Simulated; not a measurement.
# Li3PrSe2, a composed functional: a self-consistent calculation at fixed positions

Program: an electronic-structure code (development build), plane waves with its own PAW datasets. The cell is a known structure type with other elements put in, at an estimated volume. It was generated, and needn't be a real material.

## Input

Lengths are in Å, energies in eV and positions fractional. Keys for the starting density, mixing and convergence are left out.

```yaml
crystal:
  lattice:
    - [2.249348, 3.895981, 0.0]
    - [-2.249348, 3.895981, 0.0]
    - [0.0, 0.0, 7.166567]
  atoms:
    - { symbol: Li, position: [0.3333, 0.3334, 0.644] }
    - { symbol: Li, position: [0.6667, 0.6666, 0.356] }
    - { symbol: Li, position: [0.0, 0.0, 0.5] }
    - { symbol: Pr, position: [0.0, 0.0, 0.0] }
    - { symbol: Se, position: [0.3333, 0.3334, 0.25219] }
    - { symbol: Se, position: [0.6667, 0.6666, 0.74781] }
kpoints:
  mp_grid: { grid: [5, 5, 3], shift: [0.0, 0.0, 0.5] }
magnetization:
  spin_polarized: false
scf:
  occupations: { method: gaussian, width: 0.2363 }
  lower_state_search: standard
hamiltonian:
  pseudopotentials: { kind: paw }
  xc: { exchange: r2scan, correlation: pbe }
basis:
  ecutwfc: 500
```

## Result

- Free energy: -18524.2905 eV per cell, -3087.3817 eV per atom (its zero depends on the PAW datasets)
- Energy extrapolated to zero smearing: -18524.1318 eV per cell
- Valence electrons: 54
- k-points at the start of the run: 24
- Spin: not polarised

Electrons near each atom are the smooth valence density's integral over a sphere (radii in Å: Li 1.40, Pr 1.40, Se 1.40). The spheres may overlap, only waves up to 11 Å⁻¹ are summed, and the values aren't ionic charges.

| Atom | Electrons |
|---|---|
| Li 1 | 2.66 |
| Li 2 | 2.66 |
| Li 3 | 2.49 |
| Pr 4 | 10.45 |
| Se 5 | 15.08 |
| Se 6 | 15.08 |

Long-wave Fourier components of the smooth valence density, as its integral over the cell times exp(-iG·r), in electrons:

| h k l | d, Å | Re | Im |
|---|---|---|---|
| 0 0 1 | 7.167 | 4.71 | 0.00 |
| 0 1 0 | 3.896 | -5.10 | 0.00 |
| 1 0 0 | 3.896 | -5.08 | 0.00 |
| 1 1 0 | 3.896 | -5.08 | 0.00 |
| 0 0 2 | 3.583 | -16.3 | 0.00 |
| 0 1 1 | 3.423 | -11.7 | 0.00 |
| 0 1 -1 | 3.423 | 23.9 | 0.00 |
| 1 0 1 | 3.423 | -11.7 | 0.00 |
| 1 0 -1 | 3.423 | 23.9 | 0.00 |
| 1 1 1 | 3.423 | 23.9 | 0.00 |
| 1 1 -1 | 3.423 | -11.7 | 0.00 |
| 0 1 2 | 2.637 | 14.3 | 0.00 |
| 0 1 -2 | 2.637 | 18.9 | 0.00 |
| 1 0 2 | 2.637 | 14.3 | 0.00 |

This state isn't known to be the ground state.
